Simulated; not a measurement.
# Zn2S2O8Ni, a composed functional: a self-consistent calculation at fixed positions

Program: an electronic-structure code (development build), plane waves with its own PAW datasets. The cell is a crystal's, with a point defect. It was generated, and needn't be a real material.

## Input

Lengths are in Å, energies in eV and positions fractional. Keys for the starting density, mixing and convergence are left out.

```yaml
crystal:
  lattice:
    - [2.628504, 4.005542, 0.014476]
    - [2.651759, -4.020809, -0.001796]
    - [-0.01592, -0.013412, -6.699322]
  atoms:
    - { symbol: Zn, position: [0.005406, 0.98475, 0.000487] }
    - { symbol: Zn, position: [0.001409, 0.988203, 0.510367] }
    - { symbol: S, position: [0.372059, 0.635721, 0.727772] }
    - { symbol: S, position: [0.619191, 0.387512, 0.254194] }
    - { symbol: O, position: [0.231432, 0.800315, 0.945298] }
    - { symbol: O, position: [0.724586, 0.262737, 0.444415] }
    - { symbol: O, position: [0.763501, 0.206616, 0.071022] }
    - { symbol: O, position: [0.206807, 0.754108, 0.558529] }
    - { symbol: O, position: [0.695281, 0.77353, 0.748641] }
    - { symbol: O, position: [0.298039, 0.229886, 0.232059] }
    - { symbol: O, position: [0.802396, 0.730354, 0.248127] }
    - { symbol: O, position: [0.232435, 0.322702, 0.714447] }
    - { symbol: Ni, position: [0.591482, 0.275791, 0.714117] }
kpoints:
  mp_grid: { grid: [4, 4, 3], shift: [0.5, 0.0, 0.5] }
magnetization:
  spin_polarized: false
scf:
  occupations: { method: cold, width: 0.022 }
  lower_state_search: "off"
hamiltonian:
  pseudopotentials: { kind: paw }
  xc: { exchange: { pbe: 0.76, rpbe: 0.24 }, correlation: pbe }
total_charge: 1
basis:
  ecutwfc: 420
```

## Result

- Free energy: -18825.0676 eV per cell, -1448.0821 eV per atom (its zero depends on the PAW datasets)
- Energy extrapolated to zero smearing: -18825.0670 eV per cell
- Valence electrons: 101
- k-points at the start of the run: 24
- Spin: not polarised

Electrons near each atom are the smooth valence density's integral over a sphere (radii in Å: Zn 1.40, S 1.32, O 0.95, Ni 1.38). The spheres may overlap, only waves up to 11 Å⁻¹ are summed, and the values aren't ionic charges.

| Atom | Electrons |
|---|---|
| Zn 1 | 12.15 |
| Zn 2 | 11.56 |
| S 3 | 9.16 |
| S 4 | 8.59 |
| O 5 | 5.65 |
| O 6 | 5.84 |
| O 7 | 5.61 |
| O 8 | 5.82 |
| O 9 | 5.99 |
| O 10 | 5.96 |
| O 11 | 5.84 |
| O 12 | 6.13 |
| Ni 13 | 17.86 |

Long-wave Fourier components of the smooth valence density, as its integral over the cell times exp(-iG·r), in electrons:

| h k l | d, Å | Re | Im |
|---|---|---|---|
| 0 0 1 | 6.699 | -5.13 | 16.3 |
| 0 1 0 | 4.423 | 13.1 | -12.8 |
| 1 0 0 | 4.399 | 1.89 | 7.61 |
| 1 -1 0 | 4.013 | 11.0 | -18.2 |
| 0 1 -1 | 3.694 | 2.08 | 6.48 |
| 0 1 1 | 3.688 | 6.64 | 1.10 |
| 1 0 -1 | 3.688 | -0.34 | 10.3 |
| 1 0 1 | 3.667 | 7.01 | -13.4 |
| 1 -1 -1 | 3.449 | 0.96 | 9.09 |
| 1 -1 1 | 3.437 | 1.70 | -2.18 |
| 0 0 2 | 3.350 | -4.91 | -12.1 |
| 1 0 -2 | 2.673 | 29.1 | -10.1 |
| 0 1 -2 | 2.673 | 30.0 | 11.7 |
| 0 1 2 | 2.668 | 15.0 | 12.6 |

This state isn't known to be the ground state.
